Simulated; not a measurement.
# K2H8Al2, a composed functional: a self-consistent calculation at fixed positions

Program: an electronic-structure code (development build), plane waves with its own PAW datasets. The cell is strained, with displaced atoms. It was generated, and needn't be a real material.

## Input

Lengths are in Å, energies in eV and positions fractional. Keys for the starting density, mixing and convergence are left out.

```yaml
crystal:
  lattice:
    - [-0.004128, 5.511324, -0.006858]
    - [5.429815, -0.004128, 0.004929]
    - [2.707109, 2.761576, -6.443981]
  atoms:
    - { symbol: K, position: [0.387161, 0.110351, 0.75258] }
    - { symbol: K, position: [0.600318, 0.860839, 0.256482] }
    - { symbol: H, position: [0.907472, 0.80017, 0.93344] }
    - { symbol: H, position: [0.294262, 0.250911, 0.456285] }
    - { symbol: H, position: [0.675124, 0.270661, 0.897148] }
    - { symbol: H, position: [0.806593, 0.389306, 0.418096] }
    - { symbol: H, position: [0.049522, 0.14415, 0.107066] }
    - { symbol: H, position: [0.67927, 0.779981, 0.616306] }
    - { symbol: H, position: [0.349383, 0.751607, 0.058267] }
    - { symbol: H, position: [0.201121, 0.636668, 0.565765] }
    - { symbol: Al, position: [0.908235, 0.621131, 0.746551] }
    - { symbol: Al, position: [0.107086, 0.35101, 0.300521] }
kpoints:
  mp_grid: { grid: [4, 4, 3], shift: [0.5, 0.0, 0.5] }
magnetization:
  spin_polarized: false
scf:
  occupations: { method: fermi_dirac }
  lower_state_search: "off"
hamiltonian:
  pseudopotentials: { kind: paw }
  xc:
    exchange: { pbe: { weight: 1.0, kappa: 1.151, mu: 0.1275 } }
    correlation: lda
basis:
  ecutwfc: 420
```

## Result

- Free energy: -4274.0410 eV per cell, -356.1701 eV per atom (its zero depends on the PAW datasets)
- Energy extrapolated to zero smearing: -4274.0410 eV per cell
- Valence electrons: 32
- k-points at the start of the run: 24
- Spin: not polarised

Electrons near each atom are the smooth valence density's integral over a sphere (radii in Å: K 1.40, H 0.66, Al 1.40). The spheres may overlap, only waves up to 11 Å⁻¹ are summed, and the values aren't ionic charges.

| Atom | Electrons |
|---|---|
| K 1 | 7.87 |
| K 2 | 7.85 |
| H 3 | 0.61 |
| H 4 | 0.66 |
| H 5 | 0.62 |
| H 6 | 0.70 |
| H 7 | 0.58 |
| H 8 | 0.64 |
| H 9 | 0.59 |
| H 10 | 0.69 |
| Al 11 | 1.90 |
| Al 12 | 1.86 |

Long-wave Fourier components of the smooth valence density, as its integral over the cell times exp(-iG·r), in electrons:

| h k l | d, Å | Re | Im |
|---|---|---|---|
| 0 0 1 | 6.443 | -0.78 | 0.46 |
| 1 0 1 | 5.072 | 5.92 | 0.38 |
| 1 0 0 | 5.063 | -7.77 | -0.25 |
| 0 1 0 | 5.007 | 7.38 | 1.06 |
| 0 1 1 | 5.000 | 8.07 | 1.09 |
| 1 -1 0 | 3.871 | -1.68 | 0.26 |
| 1 1 1 | 3.865 | -0.86 | -0.68 |
| 1 0 2 | 3.392 | 6.22 | -0.71 |
| 1 0 -1 | 3.384 | -4.65 | 0.49 |
| 0 1 -1 | 3.372 | -4.10 | -0.18 |
| 0 1 2 | 3.366 | -5.06 | -0.92 |
| 1 -1 1 | 3.322 | 12.4 | -1.36 |
| 1 1 2 | 3.315 | 11.3 | 0.98 |
| 1 1 0 | 3.314 | -11.4 | -1.73 |

This state isn't known to be the ground state.
